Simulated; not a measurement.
# RhLiO2, r2SCAN with spin-orbit coupling: a self-consistent calculation at fixed positions

Program: an electronic-structure code (development build), plane waves with its own PAW datasets. The cell is strained, with displaced atoms. It was generated, and needn't be a real material.

## Input

Lengths are in Å, energies in eV and positions fractional. Keys for the starting density, mixing and convergence are left out.

```yaml
crystal:
  lattice:
    - [3.00991, 0.010096, 0.013395]
    - [-1.496212, 2.596871, -0.006115]
    - [-1.480898, 0.86332, 4.728319]
  atoms:
    - { symbol: Rh, position: [0.912879, 0.990352, 0.967195], spin: 1, spin_axis: [-0.29445, 0.17165, 0.94013] }
    - { symbol: Li, position: [0.505766, 0.416239, 0.504477] }
    - { symbol: O, position: [0.290769, 0.705143, 0.761041] }
    - { symbol: O, position: [0.730523, 0.221703, 0.274961] }
kpoints:
  mp_grid: { grid: [7, 7, 4], shift: [0.5, 0.5, 0.5] }
magnetization:
  noncollinear: true
  spin_orbit: true
scf:
  occupations: { method: fermi_dirac }
hamiltonian:
  pseudopotentials: { kind: paw_fr }
  xc: r2scan
basis:
  ecutwfc: 500
```

## Result

- Free energy: -7749.4046 eV per cell, -1937.3512 eV per atom (its zero depends on the PAW datasets)
- Energy extrapolated to zero smearing: -7749.4034 eV per cell
- Valence electrons: 32
- k-points at the start of the run: 196
- Spin: spinor wavefunctions, with every site's spin moment under 0.01 μB

Electrons near each atom are the smooth valence density's integral over a sphere (radii in Å: Rh 1.40, Li 1.40, O 0.95). The spheres may overlap, only waves up to 11 Å⁻¹ are summed, and the values aren't ionic charges.

| Atom | Electrons |
|---|---|
| Rh 1 | 16.78 |
| Li 2 | 3.72 |
| O 3 | 5.86 |
| O 4 | 5.63 |

Long-wave Fourier components of the smooth valence density, as the integral over the cell of the density times exp(-iG·r), in electrons:

| h k l | d, Å | Re | Im |
|---|---|---|---|
| 0 0 1 | 4.735 | 10.6 | 2.84 |
| 1 0 0 | 2.574 | 4.69 | 4.96 |
| 0 1 0 | 2.559 | 7.31 | -0.41 |
| 1 -1 -1 | 2.552 | 9.47 | 2.96 |
| 1 0 -1 | 2.446 | 2.58 | 2.61 |
| 1 -1 0 | 2.446 | 1.97 | 5.34 |
| 0 1 1 | 2.443 | 2.44 | 2.26 |
| 0 0 2 | 2.367 | 2.21 | 5.00 |
| 1 0 1 | 2.113 | 13.2 | 3.77 |
| 0 1 -1 | 2.098 | 14.4 | 1.89 |
| 1 -1 -2 | 2.089 | 14.4 | -0.64 |
| 1 -1 1 | 1.924 | 2.59 | 5.26 |
| 0 1 2 | 1.919 | 5.22 | 2.23 |
| 1 0 -2 | 1.916 | 6.39 | 1.09 |

This state isn't known to be the ground state.
